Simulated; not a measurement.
# MgLiSnAg, r2SCAN: a self-consistent calculation at fixed positions

Program: an electronic-structure code (development build), plane waves with its own PAW datasets. The cell is a known structure type with other elements put in, at an estimated volume, with no exact symmetry. It was generated, and needn't be a real material.

## Input

Lengths are in Å, energies in eV and positions fractional. Keys for the starting density, mixing and convergence are left out.

```yaml
crystal:
  lattice:
    - [-0.00366522, 3.3892732, 3.20559387]
    - [3.2033678, 0.09300385, 3.10892582]
    - [3.29762141, 3.38685774, -0.00124875]
  atoms:
    - { symbol: Mg, position: [0.475856, 0.455064, 0.536729] }
    - { symbol: Li, position: [0.697044, 0.766385, 0.775025] }
    - { symbol: Sn, position: [0.9588, 0.062496, 0.959466] }
    - { symbol: Ag, position: [0.195125, 0.251561, 0.278052] }
kpoints:
  mp_grid: { grid: [5, 5, 5], shift: [0.0, 0.5, 0.5] }
magnetization:
  spin_polarized: false
scf:
  occupations: { method: fermi_dirac, width: 0.1318 }
  lower_state_search: "off"
hamiltonian:
  pseudopotentials: { kind: paw }
  xc: r2scan
basis:
  ecutwfc: 500
```

## Result

- Free energy: -15774.6337 eV per cell, -3943.6584 eV per atom (its zero depends on the PAW datasets)
- Energy extrapolated to zero smearing: -15774.6162 eV per cell
- Valence electrons: 46
- k-points at the start of the run: 63
- Spin: not polarised

Electrons near each atom are the smooth valence density's integral over a sphere (radii in Å: Mg 1.40, Li 1.40, Sn 1.40, Ag 1.40). The spheres may overlap, only waves up to 11 Å⁻¹ are summed, and the values aren't ionic charges.

| Atom | Electrons |
|---|---|
| Mg 1 | 8.98 |
| Li 2 | 2.89 |
| Sn 3 | 12.46 |
| Ag 4 | 18.27 |

Long-wave Fourier components of the smooth valence density, as its integral over the cell times exp(-iG·r), in electrons:

| h k l | d, Å | Re | Im |
|---|---|---|---|
| 1 0 0 | 3.792 | 6.02 | -10.4 |
| 0 0 1 | 3.785 | -0.32 | -8.02 |
| 1 1 1 | 3.780 | -0.07 | 11.9 |
| 0 1 0 | 3.641 | 1.49 | -18.0 |
| 1 0 1 | 3.340 | -0.15 | 1.19 |
| 0 1 1 | 3.250 | 0.98 | 2.16 |
| 1 1 0 | 3.156 | 0.80 | -2.85 |
| 1 1 2 | 2.363 | 24.0 | 1.82 |
| 2 1 1 | 2.329 | 21.9 | 9.94 |
| 1 0 -1 | 2.300 | 21.9 | 8.02 |
| 1 -1 0 | 2.297 | 21.7 | 6.99 |
| 0 1 -1 | 2.260 | 21.3 | 1.11 |
| 1 2 1 | 2.230 | 22.1 | 2.64 |
| 2 1 2 | 2.025 | 0.84 | -4.14 |

This state isn't known to be the ground state.
